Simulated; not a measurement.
# C2H6, revPBE: a self-consistent calculation at fixed positions

Program: an electronic-structure code (development build), plane waves with its own PAW datasets. The system is an isolated atom, molecule or cluster in a periodic box.

## Input

Lengths are in Å, energies in eV and positions fractional. Keys for the starting density, mixing and convergence are left out.

```yaml
crystal:
  lattice:
    - [13.422944, 0.0, 0.0]
    - [0.0, 13.448099, 0.0]
    - [0.0, 0.0, 13.442512]
  atoms:
    - { symbol: C, position: [0.468967643, 0.532258125, 0.466566112] }
    - { symbol: C, position: [0.531215639, 0.465871112, 0.532367695] }
    - { symbol: H, position: [0.481906734, 0.60942459, 0.486357932] }
    - { symbol: H, position: [0.391307356, 0.513977727, 0.478637833] }
    - { symbol: H, position: [0.489185346, 0.520955687, 0.390737741] }
    - { symbol: H, position: [0.509747263, 0.47356149, 0.609262259] }
    - { symbol: H, position: [0.521304165, 0.39057541, 0.508700315] }
    - { symbol: H, position: [0.608692644, 0.485363622, 0.526507423] }
kpoints:
  mp_grid: { grid: [1, 1, 1], shift: [0.0, 0.0, 0.0] }
magnetization:
  spin_polarized: false
scf:
  occupations: { method: fermi_dirac }
  lower_state_search: "off"
hamiltonian:
  pseudopotentials: { kind: paw }
  xc: revpbe
basis:
  ecutwfc: 420
```

## Result

- Free energy: -601.4261 eV per cell, -75.1783 eV per atom (its zero depends on the PAW datasets)
- Energy extrapolated to zero smearing: -601.4261 eV per cell
- Valence electrons: 14
- k-points at the start of the run: 1
- Spin: not polarised

Electrons near each atom are the smooth valence density's integral over a sphere (radii in Å: C 1.06, H 0.66). The spheres may overlap, only waves up to 11 Å⁻¹ are summed, and the values aren't ionic charges.

| Atom | Electrons |
|---|---|
| C 1 | 4.70 |
| C 2 | 4.71 |
| H 3 | 0.89 |
| H 4 | 0.89 |
| H 5 | 0.92 |
| H 6 | 0.90 |
| H 7 | 0.91 |
| H 8 | 0.90 |

Long-wave Fourier components of the smooth valence density, as its integral over the cell times exp(-iG·r), in electrons:

| h k l | d, Å | Re | Im |
|---|---|---|---|
| 0 1 0 | 13.448 | -13.0 | -0.08 |
| 0 0 1 | 13.443 | -13.0 | -0.02 |
| 1 0 0 | 13.423 | -13.1 | 0.02 |
| 0 1 1 | 9.507 | 12.7 | 0.10 |
| 0 1 -1 | 9.507 | 11.5 | 0.05 |
| 1 1 0 | 9.500 | 12.7 | 0.07 |
| 1 -1 0 | 9.500 | 11.5 | -0.09 |
| 1 0 1 | 9.498 | 11.5 | 0.01 |
| 1 0 -1 | 9.498 | 12.7 | -0.04 |
| 1 1 1 | 7.758 | -11.9 | -0.08 |
| 1 1 -1 | 7.758 | -11.8 | -0.03 |
| 1 -1 1 | 7.758 | -9.51 | 0.05 |
| 1 -1 -1 | 7.758 | -11.8 | 0.11 |
| 0 2 0 | 6.724 | 10.5 | 0.14 |

This state isn't known to be the ground state.
